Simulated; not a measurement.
# B2YRh3, PBEsol: a self-consistent calculation at fixed positions

Program: an electronic-structure code (development build), plane waves with its own PAW datasets. The cell is a known structure type with other elements put in, then strained and with its atoms displaced. It was generated, and needn't be a real material.

## Input

Lengths are in Å, energies in eV and positions fractional. Keys for the starting density, mixing and convergence are left out.

```yaml
crystal:
  lattice:
    - [5.187665, 0.010608, 0.011819]
    - [-2.584646, 4.492428, -0.104023]
    - [0.006808, -0.065253, 3.142461]
  atoms:
    - { symbol: B, position: [0.292383, 0.64415, 0.962059] }
    - { symbol: B, position: [0.69543, 0.37532, 0.963136] }
    - { symbol: "Y", position: [0.970235, 0.011214, 0.025228] }
    - { symbol: Rh, position: [0.528111, 0.027732, 0.554675] }
    - { symbol: Rh, position: [0.434148, 0.484721, 0.433736] }
    - { symbol: Rh, position: [0.041342, 0.519853, 0.466589] }
kpoints:
  mp_grid: { grid: [4, 4, 6], shift: [0.0, 0.0, 0.5] }
magnetization:
  spin_polarized: false
scf:
  occupations: { method: fermi_dirac }
  lower_state_search: "off"
hamiltonian:
  pseudopotentials: { kind: paw }
  xc: pbesol
basis:
  ecutwfc: 420
```

## Result

- Free energy: -23117.6958 eV per cell, -3852.9493 eV per atom (its zero depends on the PAW datasets)
- Energy extrapolated to zero smearing: -23117.6585 eV per cell
- Valence electrons: 68
- k-points at the start of the run: 48
- Spin: not polarised

Electrons near each atom are the smooth valence density's integral over a sphere (radii in Å: B 1.15, Y 1.40, Rh 1.40). The spheres may overlap, only waves up to 11 Å⁻¹ are summed, and the values aren't ionic charges.

| Atom | Electrons |
|---|---|
| B 1 | 3.65 |
| B 2 | 3.04 |
| Y 3 | 9.15 |
| Rh 4 | 16.79 |
| Rh 5 | 17.20 |
| Rh 6 | 17.50 |

Long-wave Fourier components of the smooth valence density, as its integral over the cell times exp(-iG·r), in electrons:

| h k l | d, Å | Re | Im |
|---|---|---|---|
| 1 0 0 | 4.501 | -6.57 | -5.26 |
| 0 1 0 | 4.495 | -8.90 | -2.36 |
| 1 -1 0 | 4.485 | -9.04 | 7.91 |
| 0 0 1 | 3.140 | -23.1 | -3.25 |
| 0 1 -1 | 2.627 | 11.7 | -6.89 |
| 1 -1 1 | 2.603 | 14.5 | -8.75 |
| 1 1 0 | 2.599 | -3.14 | 11.9 |
| 1 0 -1 | 2.597 | 13.7 | 7.39 |
| 2 -1 0 | 2.594 | -0.53 | -2.13 |
| 1 -2 0 | 2.590 | -2.95 | -2.07 |
| 1 0 1 | 2.555 | 8.62 | 2.57 |
| 1 -1 -1 | 2.542 | 11.0 | 2.81 |
| 0 1 1 | 2.524 | 11.8 | 8.59 |
| 2 0 0 | 2.251 | 21.5 | 0.28 |

This state isn't known to be the ground state.
